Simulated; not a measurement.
# Ba3As4Li4, r2SCAN: a self-consistent calculation at fixed positions

Program: an electronic-structure code (development build), plane waves with its own PAW datasets. The cell matches entry 2008761 of the Crystallography Open Database, at 0.974 times its volume per atom.

## Input

Lengths are in Å, energies in eV and positions fractional. Keys for the starting density, mixing and convergence are left out.

```yaml
crystal:
  lattice:
    - [0.0, 7.111739, 0.0]
    - [4.662906, 0.0, 0.0]
    - [2.331453, 3.55587, -7.75416]
  atoms:
    - { symbol: Ba, position: [0.0, 0.0, 0.0] }
    - { symbol: Ba, position: [0.6315, 0.1315, 0.737] }
    - { symbol: Ba, position: [0.3685, 0.8685, 0.263] }
    - { symbol: As, position: [0.67334, 0.5, 0.0] }
    - { symbol: As, position: [0.32666, 0.5, 0.0] }
    - { symbol: As, position: [0.21219, 0.21219, 0.57562] }
    - { symbol: As, position: [0.78781, 0.78781, 0.42438] }
    - { symbol: Li, position: [0.6221, 0.3211, 0.3578] }
    - { symbol: Li, position: [0.0201, 0.3211, 0.3578] }
    - { symbol: Li, position: [0.3779, 0.6789, 0.6422] }
    - { symbol: Li, position: [0.9799, 0.6789, 0.6422] }
kpoints:
  mp_grid: { grid: [3, 4, 3], shift: [0.0, 0.0, 0.0] }
magnetization:
  spin_polarized: false
scf:
  occupations: { method: fermi_dirac, width: 0.1403 }
  lower_state_search: "off"
hamiltonian:
  pseudopotentials: { kind: paw }
  xc: r2scan
basis:
  ecutwfc: 500
```

## Result

- Free energy: -38184.4492 eV per cell, -3471.3136 eV per atom (its zero depends on the PAW datasets)
- Energy extrapolated to zero smearing: -38184.4346 eV per cell
- Valence electrons: 102
- k-points at the start of the run: 14
- Spin: not polarised

Electrons near each atom are the smooth valence density's integral over a sphere (radii in Å: Ba 1.40, As 1.40, Li 1.40). The spheres may overlap, only waves up to 11 Å⁻¹ are summed, and the values aren't ionic charges.

| Atom | Electrons |
|---|---|
| Ba 1 | 7.39 |
| Ba 2 | 7.41 |
| Ba 3 | 7.41 |
| As 4 | 14.17 |
| As 5 | 14.17 |
| As 6 | 14.13 |
| As 7 | 14.13 |
| Li 8 | 2.66 |
| Li 9 | 2.66 |
| Li 10 | 2.66 |
| Li 11 | 2.66 |

Long-wave Fourier components of the smooth valence density, as the integral over the cell of the density times exp(-iG·r), in electrons:

| h k l | d, Å | Re | Im |
|---|---|---|---|
| 0 0 1 | 7.754 | 3.10 | 0.00 |
| 1 0 1 | 6.464 | -7.54 | 0.00 |
| 1 0 0 | 6.464 | -7.54 | 0.00 |
| 0 1 0 | 4.465 | -9.01 | 0.00 |
| 0 1 1 | 4.465 | -9.01 | 0.00 |
| 1 0 2 | 4.181 | -15.8 | 0.00 |
| 1 0 -1 | 4.181 | -15.8 | 0.00 |
| 1 1 1 | 3.900 | 26.9 | 0.00 |
| 1 -1 0 | 3.900 | 26.9 | 0.00 |
| 0 0 2 | 3.877 | 30.4 | 0.00 |
| 2 0 1 | 3.556 | 16.4 | 0.00 |
| 1 1 0 | 3.484 | -2.94 | 0.00 |
| 1 1 2 | 3.484 | -2.94 | 0.00 |
| 1 -1 1 | 3.484 | -2.94 | 0.00 |

This state isn't known to be the ground state.
